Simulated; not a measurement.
# Ge2O10Na2Ta2, PBE: a self-consistent calculation at fixed positions

Program: an electronic-structure code (development build), plane waves with its own PAW datasets. The cell matches entry 1534483 of the Crystallography Open Database, at 1.027 times its volume per atom.

## Input

Lengths are in Å, energies in eV and positions fractional. Keys for the starting density, mixing and convergence are left out.

```yaml
crystal:
  lattice:
    - [3.447762, 4.491575, 0.0]
    - [3.447762, -4.491575, 0.0]
    - [3.133135, 0.0, -6.765222]
  atoms:
    - { symbol: Ge, position: [0.3175, 0.6825, 0.75] }
    - { symbol: Ge, position: [0.6825, 0.3175, 0.25] }
    - { symbol: O, position: [0.3034, 0.893, 0.8873] }
    - { symbol: O, position: [0.107, 0.6966, 0.6127] }
    - { symbol: O, position: [0.6966, 0.107, 0.1127] }
    - { symbol: O, position: [0.893, 0.3034, 0.3873] }
    - { symbol: Na, position: [0.3301, 0.6699, 0.25] }
    - { symbol: Na, position: [0.6699, 0.3301, 0.75] }
    - { symbol: O, position: [0.0646, 0.9354, 0.25] }
    - { symbol: O, position: [0.9354, 0.0646, 0.75] }
    - { symbol: Ta, position: [0.0, 0.0, 0.0] }
    - { symbol: Ta, position: [0.0, 0.0, 0.5] }
    - { symbol: O, position: [0.6338, 0.7566, 0.5891] }
    - { symbol: O, position: [0.2434, 0.3662, 0.9109] }
    - { symbol: O, position: [0.3662, 0.2434, 0.4109] }
    - { symbol: O, position: [0.7566, 0.6338, 0.0891] }
kpoints:
  mp_grid: { grid: [4, 4, 3], shift: [0.0, 0.0, 0.0] }
magnetization:
  spin_polarized: false
scf:
  occupations: { method: fermi_dirac, width: 0.044 }
  lower_state_search: "off"
hamiltonian:
  pseudopotentials: { kind: paw }
  xc: pbe
basis:
  ecutwfc: 420
```

## Result

- Free energy: -37113.4786 eV per cell, -2319.5924 eV per atom (its zero depends on the PAW datasets)
- Energy extrapolated to zero smearing: -37113.4786 eV per cell
- Valence electrons: 132
- k-points at the start of the run: 17
- Spin: not polarised

Electrons near each atom are the smooth valence density's integral over a sphere (radii in Å: Ge 1.40, O 0.95, Na 1.40, Ta 1.40). The spheres may overlap, only waves up to 11 Å⁻¹ are summed, and the values aren't ionic charges.

| Atom | Electrons |
|---|---|
| Ge 1 | 14.90 |
| Ge 2 | 14.90 |
| O 3 | 5.79 |
| O 4 | 5.79 |
| O 5 | 5.79 |
| O 6 | 5.79 |
| Na 7 | 8.29 |
| Na 8 | 8.29 |
| O 9 | 5.82 |
| O 10 | 5.82 |
| Ta 11 | 11.78 |
| Ta 12 | 11.78 |
| O 13 | 5.80 |
| O 14 | 5.80 |
| O 15 | 5.80 |
| O 16 | 5.80 |

Long-wave Fourier components of the smooth valence density, as its integral over the cell times exp(-iG·r), in electrons:

| h k l | d, Å | Re | Im |
|---|---|---|---|
| 0 1 0 | 5.134 | 10.4 | 0.00 |
| 1 0 0 | 5.134 | 10.4 | 0.00 |
| 0 1 1 | 5.005 | -13.2 | 0.00 |
| 1 0 1 | 5.005 | 13.2 | 0.00 |
| 1 -1 0 | 4.492 | -0.42 | 0.00 |
| 1 -1 1 | 3.742 | -11.4 | 0.00 |
| 1 -1 -1 | 3.742 | 11.4 | 0.00 |
| 0 1 -1 | 3.543 | 16.2 | 0.00 |
| 1 0 -1 | 3.543 | -16.2 | 0.00 |
| 1 0 2 | 3.417 | 36.9 | 0.00 |
| 0 1 2 | 3.417 | 36.9 | 0.00 |
| 0 0 2 | 3.383 | -18.0 | 0.00 |
| 1 1 0 | 3.128 | 47.2 | 0.00 |
| 1 1 2 | 3.013 | -27.3 | 0.00 |

This state isn't known to be the ground state.
